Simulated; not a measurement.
# Ca4Ag4Pb2, r2SCAN: a self-consistent calculation at fixed positions

Program: an electronic-structure code (development build), plane waves with its own PAW datasets. The cell is a known structure type with other elements put in, then strained and with its atoms displaced. It was generated, and needn't be a real material.

## Input

Lengths are in Å, energies in eV and positions fractional. Keys for the starting density, mixing and convergence are left out.

```yaml
crystal:
  lattice:
    - [8.013656, -0.120282, -0.113172]
    - [-0.120282, 8.129072, -0.030845]
    - [-0.05386, -0.01468, 3.920325]
  atoms:
    - { symbol: Ca, position: [0.165853, 0.701495, 0.487619] }
    - { symbol: Ca, position: [0.343555, 0.182165, 0.517963] }
    - { symbol: Ca, position: [0.83533, 0.351464, 0.459616] }
    - { symbol: Ca, position: [0.676765, 0.81555, 0.537692] }
    - { symbol: Ag, position: [0.616067, 0.13824, 0.983644] }
    - { symbol: Ag, position: [0.866787, 0.632232, 0.006062] }
    - { symbol: Ag, position: [0.387785, 0.851047, 0.99333] }
    - { symbol: Ag, position: [0.127858, 0.396631, 0.98979] }
    - { symbol: Pb, position: [0.007611, 0.00804, 0.994422] }
    - { symbol: Pb, position: [0.478008, 0.483123, 0.03826] }
kpoints:
  mp_grid: { grid: [3, 3, 5], shift: [0.5, 0.0, 0.5] }
magnetization:
  spin_polarized: false
scf:
  occupations: { method: cold, width: 0.0348 }
  lower_state_search: "off"
hamiltonian:
  pseudopotentials: { kind: paw }
  xc: r2scan
basis:
  ecutwfc: 500
```

## Result

- Free energy: -61547.6962 eV per cell, -6154.7696 eV per atom (its zero depends on the PAW datasets)
- Energy extrapolated to zero smearing: -61547.6954 eV per cell
- Valence electrons: 144
- k-points at the start of the run: 23
- Spin: not polarised

Electrons near each atom are the smooth valence density's integral over a sphere (radii in Å: Ca 1.40, Ag 1.40, Pb 1.40). The spheres may overlap, only waves up to 11 Å⁻¹ are summed, and the values aren't ionic charges.

| Atom | Electrons |
|---|---|
| Ca 1 | 8.44 |
| Ca 2 | 8.42 |
| Ca 3 | 8.42 |
| Ca 4 | 8.42 |
| Ag 5 | 18.10 |
| Ag 6 | 18.15 |
| Ag 7 | 18.12 |
| Ag 8 | 18.12 |
| Pb 9 | 12.03 |
| Pb 10 | 12.08 |

Long-wave Fourier components of the smooth valence density, as its integral over the cell times exp(-iG·r), in electrons:

| h k l | d, Å | Re | Im |
|---|---|---|---|
| 0 1 0 | 8.126 | -4.80 | 2.57 |
| 1 0 0 | 8.009 | -2.28 | -1.07 |
| 1 -1 0 | 5.792 | -16.8 | -1.45 |
| 1 1 0 | 5.620 | -16.6 | 3.58 |
| 0 2 0 | 4.063 | -1.88 | 2.61 |
| 2 0 0 | 4.004 | 7.58 | 2.47 |
| 0 0 1 | 3.919 | 51.5 | 0.74 |
| 1 -2 0 | 3.668 | -14.5 | -0.85 |
| 2 -1 0 | 3.635 | 25.4 | -0.17 |
| 1 2 0 | 3.580 | 29.7 | -2.36 |
| 1 0 -1 | 3.560 | -2.14 | -0.14 |
| 2 1 0 | 3.550 | -16.6 | -6.86 |
| 0 1 -1 | 3.541 | -2.38 | -5.15 |
| 0 1 1 | 3.519 | -2.67 | 5.44 |

This state isn't known to be the ground state.
